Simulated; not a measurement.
# O6Ti2Hg2, a composed functional: a self-consistent calculation at fixed positions

Program: an electronic-structure code (development build), plane waves with its own PAW datasets. The cell is disordered. It was generated, and needn't be a real material.

## Input

Lengths are in Å, energies in eV and positions fractional. Keys for the starting density, mixing and convergence are left out.

```yaml
crystal:
  lattice:
    - [4.407867, 0.260943, 0.790848]
    - [0.581559, 4.814465, 0.31295]
    - [-0.164865, 0.153234, 5.581622]
  atoms:
    - { symbol: O, position: [0.381021, 0.774121, 0.425522] }
    - { symbol: O, position: [0.729682, 0.387639, 0.149018] }
    - { symbol: O, position: [0.323677, 0.599255, 0.878027] }
    - { symbol: O, position: [0.085697, 0.863747, 0.66637] }
    - { symbol: O, position: [0.571866, 0.949702, 0.719472] }
    - { symbol: O, position: [0.735923, 0.671863, 0.907836] }
    - { symbol: Ti, position: [0.886749, 0.882892, 0.281558] }
    - { symbol: Ti, position: [0.720546, 0.387554, 0.585265] }
    - { symbol: Hg, position: [0.306532, 0.230316, 0.323792] }
    - { symbol: Hg, position: [0.155653, 0.201235, 0.895202] }
kpoints:
  mp_grid: { grid: [4, 4, 3], shift: [0.5, 0.5, 0.0] }
magnetization:
  spin_polarized: false
scf:
  occupations: { method: cold, width: 0.023 }
  lower_state_search: "off"
hamiltonian:
  pseudopotentials: { kind: paw }
  xc: { exchange: r2scan, correlation: pbesol }
basis:
  ecutwfc: 500
```

## Result

- Free energy: -36099.8091 eV per cell, -3609.9809 eV per atom (its zero depends on the PAW datasets)
- Energy extrapolated to zero smearing: -36099.8092 eV per cell
- Valence electrons: 100
- k-points at the start of the run: 24
- Spin: not polarised

Electrons near each atom are the smooth valence density's integral over a sphere (radii in Å: O 0.95, Ti 1.40, Hg 1.40). The spheres may overlap, only waves up to 11 Å⁻¹ are summed, and the values aren't ionic charges.

| Atom | Electrons |
|---|---|
| O 1 | 5.54 |
| O 2 | 5.56 |
| O 3 | 5.46 |
| O 4 | 5.42 |
| O 5 | 5.53 |
| O 6 | 5.40 |
| Ti 7 | 10.50 |
| Ti 8 | 10.60 |
| Hg 9 | 18.88 |
| Hg 10 | 18.84 |

Long-wave Fourier components of the smooth valence density, as its integral over the cell times exp(-iG·r), in electrons:

| h k l | d, Å | Re | Im |
|---|---|---|---|
| 0 0 1 | 5.513 | -1.58 | 0.49 |
| 0 1 0 | 4.765 | 5.13 | -16.3 |
| 1 0 0 | 4.367 | 1.04 | -11.3 |
| 0 1 1 | 3.721 | -8.99 | -5.73 |
| 1 0 1 | 3.673 | 7.50 | -1.83 |
| 1 1 0 | 3.545 | -8.79 | -10.3 |
| 0 1 -1 | 3.499 | 2.27 | -1.54 |
| 1 1 1 | 3.219 | 4.77 | -2.17 |
| 1 0 -1 | 3.218 | 8.22 | -5.42 |
| 1 -1 0 | 2.969 | 21.5 | -7.87 |
| 1 1 -1 | 2.791 | -17.9 | -9.97 |
| 0 0 2 | 2.757 | -9.78 | 19.4 |
| 1 -1 1 | 2.675 | 3.27 | 0.47 |
| 1 -1 -1 | 2.558 | 15.8 | 15.7 |

This state isn't known to be the ground state.
